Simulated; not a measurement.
# Cu4S4, BLYP: a self-consistent calculation at fixed positions

Program: an electronic-structure code (development build), plane waves with its own PAW datasets. The cell is a known structure type with other elements put in, then strained and with its atoms displaced. It was generated, and needn't be a real material.

## Input

Lengths are in Å, energies in eV and positions fractional. Keys for the starting density, mixing and convergence are left out.

```yaml
crystal:
  lattice:
    - [-0.081428, 5.318091, -0.081897]
    - [5.215448, -0.081428, -0.059343]
    - [2.62675, 2.700777, -5.302953]
  atoms:
    - { symbol: Cu, position: [0.009176, 0.965581, 0.002999] }
    - { symbol: Cu, position: [0.741133, 0.237194, 0.519043] }
    - { symbol: Cu, position: [0.499325, 0.493524, 0.00922] }
    - { symbol: Cu, position: [0.272958, 0.75947, 0.495426] }
    - { symbol: S, position: [0.363259, 0.328277, 0.753394] }
    - { symbol: S, position: [0.672338, 0.138186, 0.253564] }
    - { symbol: S, position: [0.884651, 0.906232, 0.761622] }
    - { symbol: S, position: [0.092137, 0.619279, 0.259989] }
kpoints:
  mp_grid: { grid: [4, 4, 4], shift: [0.5, 0.5, 0.0] }
magnetization:
  spin_polarized: false
scf:
  occupations: { method: gaussian, width: 0.0118 }
  lower_state_search: "off"
hamiltonian:
  pseudopotentials: { kind: paw }
  xc: blyp
basis:
  ecutwfc: 420
```

## Result

- Free energy: -30164.1986 eV per cell, -3770.5248 eV per atom (its zero depends on the PAW datasets)
- Energy extrapolated to zero smearing: -30164.1984 eV per cell
- Valence electrons: 100
- k-points at the start of the run: 32
- Spin: not polarised

Electrons near each atom are the smooth valence density's integral over a sphere (radii in Å: Cu 1.40, S 1.32). The spheres may overlap, only waves up to 11 Å⁻¹ are summed, and the values aren't ionic charges.

| Atom | Electrons |
|---|---|
| Cu 1 | 19.30 |
| Cu 2 | 19.18 |
| Cu 3 | 18.44 |
| Cu 4 | 18.48 |
| S 5 | 5.50 |
| S 6 | 5.42 |
| S 7 | 5.52 |
| S 8 | 5.52 |

Long-wave Fourier components of the smooth valence density, as the integral over the cell of the density times exp(-iG·r), in electrons:

| h k l | d, Å | Re | Im |
|---|---|---|---|
| 0 0 1 | 5.229 | 0.14 | 0.23 |
| 1 0 1 | 4.800 | 2.70 | -1.42 |
| 0 1 1 | 4.710 | 1.20 | 5.44 |
| 1 0 0 | 4.678 | -1.42 | 0.13 |
| 0 1 0 | 4.622 | 3.10 | 1.22 |
| 1 -1 0 | 3.781 | -0.54 | -3.28 |
| 1 1 1 | 3.664 | 0.14 | 3.66 |
| 1 -1 1 | 3.072 | 58.6 | 2.18 |
| 1 1 2 | 3.056 | 57.2 | -13.1 |
| 1 -1 -1 | 3.056 | 58.0 | -14.2 |
| 1 0 2 | 2.958 | 0.11 | -0.16 |
| 1 1 0 | 2.948 | 57.0 | 11.6 |
| 0 1 2 | 2.930 | -3.37 | 5.02 |
| 1 0 -1 | 2.873 | 3.88 | -0.64 |

This state isn't known to be the ground state.
